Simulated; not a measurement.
# Cl8Sn4, a composed functional: a self-consistent calculation at fixed positions

Program: an electronic-structure code (development build), plane waves with its own PAW datasets. The cell is strained, with displaced atoms. It was generated, and needn't be a real material.

## Input

Lengths are in Å, energies in eV and positions fractional. Keys for the starting density, mixing and convergence are left out.

```yaml
crystal:
  lattice:
    - [7.973398, -0.111479, 0.17725]
    - [-0.131706, 8.851374, -0.122575]
    - [0.100759, -0.058978, 4.439479]
  atoms:
    - { symbol: Cl, position: [0.026798, 0.842351, 0.22014] }
    - { symbol: Cl, position: [0.969279, 0.161455, 0.725497] }
    - { symbol: Cl, position: [0.500449, 0.654924, 0.278285] }
    - { symbol: Cl, position: [0.500815, 0.333386, 0.728383] }
    - { symbol: Cl, position: [0.642649, 0.087024, 0.266239] }
    - { symbol: Cl, position: [0.362683, 0.917168, 0.751168] }
    - { symbol: Cl, position: [0.149612, 0.42025, 0.213485] }
    - { symbol: Cl, position: [0.839809, 0.574764, 0.767948] }
    - { symbol: Sn, position: [0.242789, 0.089434, 0.252624] }
    - { symbol: Sn, position: [0.756433, 0.94594, 0.791808] }
    - { symbol: Sn, position: [0.748955, 0.439391, 0.230423] }
    - { symbol: Sn, position: [0.266155, 0.586663, 0.730052] }
kpoints:
  mp_grid: { grid: [3, 2, 4], shift: [0.0, 0.5, 0.5] }
magnetization:
  spin_polarized: false
scf:
  occupations: { method: methfessel_paxton, width: 0.0224 }
  lower_state_search: "off"
hamiltonian:
  pseudopotentials: { kind: paw }
  xc: { exchange: rpbe, correlation: lda }
basis:
  ecutwfc: 420
```

## Result

- Free energy: -33182.1900 eV per cell, -2765.1825 eV per atom (its zero depends on the PAW datasets)
- Energy extrapolated to zero smearing: -33182.1900 eV per cell
- Valence electrons: 112
- k-points at the start of the run: 12
- Spin: not polarised

Electrons near each atom are the smooth valence density's integral over a sphere (radii in Å: Cl 1.28, Sn 1.40). The spheres may overlap, only waves up to 11 Å⁻¹ are summed, and the values aren't ionic charges.

| Atom | Electrons |
|---|---|
| Cl 1 | 6.24 |
| Cl 2 | 6.28 |
| Cl 3 | 6.26 |
| Cl 4 | 6.24 |
| Cl 5 | 6.29 |
| Cl 6 | 6.26 |
| Cl 7 | 6.27 |
| Cl 8 | 6.32 |
| Sn 9 | 11.87 |
| Sn 10 | 11.99 |
| Sn 11 | 11.98 |
| Sn 12 | 11.89 |

Long-wave Fourier components of the smooth valence density, as the integral over the cell of the density times exp(-iG·r), in electrons:

| h k l | d, Å | Re | Im |
|---|---|---|---|
| 0 1 0 | 8.846 | -0.16 | -1.34 |
| 1 0 0 | 7.965 | -1.47 | 0.68 |
| 1 -1 0 | 6.003 | 0.05 | 0.76 |
| 1 1 0 | 5.839 | 4.34 | -0.65 |
| 0 0 1 | 4.435 | 2.31 | -0.14 |
| 0 2 0 | 4.423 | 26.8 | -4.78 |
| 0 1 -1 | 4.007 | 11.7 | -0.40 |
| 2 0 0 | 3.982 | -25.6 | 1.71 |
| 1 0 1 | 3.950 | 1.07 | 2.55 |
| 0 1 1 | 3.924 | -9.07 | 2.55 |
| 1 -2 0 | 3.914 | 16.1 | 4.61 |
| 1 2 0 | 3.822 | -15.4 | 7.21 |
| 1 0 -1 | 3.804 | 4.94 | 5.18 |
| 2 -1 0 | 3.670 | 8.36 | -1.49 |

This state isn't known to be the ground state.
